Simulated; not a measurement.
# N4Be4Ca2, PBE: a self-consistent calculation at fixed positions

Program: an electronic-structure code (development build), plane waves with its own PAW datasets. The cell is a slab in vacuum. It was generated, and needn't be a real material.

## Input

Lengths are in Å, energies in eV and positions fractional. Keys for the starting density, mixing and convergence are left out.

```yaml
crystal:
  lattice:
    - [5.245387, 0.0, 0.0]
    - [-0.745151, -5.210573, 0.0]
    - [0.0, 0.0, 16.446831]
  atoms:
    - { symbol: "N", position: [0.553073, 0.427901, 0.126628] }
    - { symbol: "N", position: [0.21544, 0.790548, 0.212149] }
    - { symbol: "N", position: [0.085687, 0.942957, 0.053833] }
    - { symbol: "N", position: [0.910302, 0.094393, 0.210398] }
    - { symbol: Be, position: [0.053785, 0.926602, 0.144979] }
    - { symbol: Be, position: [0.67198, 0.338706, 0.206016] }
    - { symbol: Be, position: [0.565424, 0.421498, 0.03034] }
    - { symbol: Be, position: [0.437616, 0.553549, 0.214425] }
    - { symbol: Ca, position: [0.061174, 0.413013, 0.092456] }
    - { symbol: Ca, position: [0.561792, 0.944644, 0.08896] }
kpoints:
  mp_grid: { grid: [4, 4, 1], shift: [0.0, 0.5, 0.0] }
magnetization:
  spin_polarized: false
scf:
  occupations: { method: fermi_dirac }
  lower_state_search: "off"
hamiltonian:
  pseudopotentials: { kind: paw }
  xc: pbe
basis:
  ecutwfc: 420
```

## Result

- Free energy: -5535.6488 eV per cell, -553.5649 eV per atom (its zero depends on the PAW datasets)
- Energy extrapolated to zero smearing: -5535.5292 eV per cell
- Valence electrons: 48
- k-points at the start of the run: 8
- Spin: not polarised

Electrons near each atom are the smooth valence density's integral over a sphere (radii in Å: N 1.02, Be 1.31, Ca 1.40). The spheres may overlap, only waves up to 11 Å⁻¹ are summed, and the values aren't ionic charges.

| Atom | Electrons |
|---|---|
| N 1 | 5.05 |
| N 2 | 4.61 |
| N 3 | 4.70 |
| N 4 | 4.59 |
| Be 5 | 4.28 |
| Be 6 | 2.81 |
| Be 7 | 2.24 |
| Be 8 | 2.38 |
| Ca 9 | 8.52 |
| Ca 10 | 8.50 |

Long-wave Fourier components of the smooth valence density, as its integral over the cell times exp(-iG·r), in electrons:

| h k l | d, Å | Re | Im |
|---|---|---|---|
| 0 0 1 | 16.447 | 30.8 | -30.9 |
| 0 0 2 | 8.223 | 0.83 | -32.3 |
| 0 0 3 | 5.482 | -11.1 | -15.4 |
| 0 1 0 | 5.211 | 4.27 | -0.56 |
| 1 0 0 | 5.193 | 3.06 | -2.21 |
| 0 1 1 | 4.967 | 2.19 | -3.54 |
| 0 1 -1 | 4.967 | 2.47 | 1.55 |
| 1 0 1 | 4.952 | -0.23 | -3.40 |
| 1 0 -1 | 4.952 | 2.53 | 1.03 |
| 0 1 2 | 4.401 | -1.49 | -2.10 |
| 0 1 -2 | 4.401 | 1.44 | 0.28 |
| 1 0 2 | 4.391 | -1.82 | -0.40 |
| 1 0 -2 | 4.391 | -0.36 | 0.60 |
| 0 0 4 | 4.112 | -7.10 | -6.20 |

This state isn't known to be the ground state.
